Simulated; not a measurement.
# Au4P6, a composed functional: a self-consistent calculation at fixed positions

Program: an electronic-structure code (development build), plane waves with its own PAW datasets. The cell is a slab in vacuum. It was generated, and needn't be a real material.

## Input

Lengths are in Å, energies in eV and positions fractional. Keys for the starting density, mixing and convergence are left out.

```yaml
crystal:
  lattice:
    - [4.754923, 0.0, 0.0]
    - [0.567013, -7.657979, 0.0]
    - [0.0, 0.0, 15.793692]
  atoms:
    - { symbol: Au, position: [0.074297, 0.867801, 0.110329] }
    - { symbol: Au, position: [0.029451, 0.263186, 0.054101] }
    - { symbol: Au, position: [0.784721, 0.70049, 0.25006] }
    - { symbol: Au, position: [0.505089, 0.565553, 0.086817] }
    - { symbol: P, position: [0.891297, 0.208281, 0.316245] }
    - { symbol: P, position: [0.65125, 0.094361, 0.189683] }
    - { symbol: P, position: [0.084861, 0.43163, 0.28644] }
    - { symbol: P, position: [0.319745, 0.338221, 0.158509] }
    - { symbol: P, position: [0.395766, 0.922459, 0.235605] }
    - { symbol: P, position: [0.796304, 0.763111, 0.01957] }
kpoints:
  mp_grid: { grid: [4, 3, 1], shift: [0.5, 0.5, 0.0] }
magnetization:
  spin_polarized: false
scf:
  occupations: { method: methfessel_paxton, width: 0.0139 }
  lower_state_search: "off"
hamiltonian:
  pseudopotentials: { kind: paw }
  xc: { exchange: { pbe: 0.59, b88: 0.41 }, correlation: pbe }
basis:
  ecutwfc: 420
```

## Result

- Free energy: -57201.6074 eV per cell, -5720.1607 eV per atom (its zero depends on the PAW datasets)
- Energy extrapolated to zero smearing: -57201.6073 eV per cell
- Valence electrons: 106
- k-points at the start of the run: 6
- Spin: not polarised

Electrons near each atom are the smooth valence density's integral over a sphere (radii in Å: Au 1.40, P 1.39). The spheres may overlap, only waves up to 11 Å⁻¹ are summed, and the values aren't ionic charges.

| Atom | Electrons |
|---|---|
| Au 1 | 17.98 |
| Au 2 | 17.77 |
| Au 3 | 17.79 |
| Au 4 | 17.90 |
| P 5 | 4.39 |
| P 6 | 4.69 |
| P 7 | 4.62 |
| P 8 | 4.81 |
| P 9 | 4.75 |
| P 10 | 4.59 |

Long-wave Fourier components of the smooth valence density, as the integral over the cell of the density times exp(-iG·r), in electrons:

| h k l | d, Å | Re | Im |
|---|---|---|---|
| 0 0 1 | 15.794 | 54.3 | -69.4 |
| 0 0 2 | 7.897 | -4.22 | -47.5 |
| 0 1 0 | 7.658 | -8.43 | 13.6 |
| 0 1 1 | 6.891 | 9.64 | 7.22 |
| 0 1 -1 | 6.891 | -19.2 | -1.16 |
| 0 1 2 | 5.497 | 4.68 | -12.9 |
| 0 1 -2 | 5.497 | -10.4 | -16.2 |
| 0 0 3 | 5.265 | 0.75 | -20.8 |
| 1 0 0 | 4.742 | 17.2 | 6.99 |
| 1 0 1 | 4.542 | 17.6 | -14.4 |
| 1 0 -1 | 4.542 | 0.68 | 2.98 |
| 0 1 3 | 4.338 | -16.2 | -7.30 |
| 0 1 -3 | 4.338 | 2.68 | -13.8 |
| 1 1 0 | 4.172 | 2.28 | -14.2 |

This state isn't known to be the ground state.
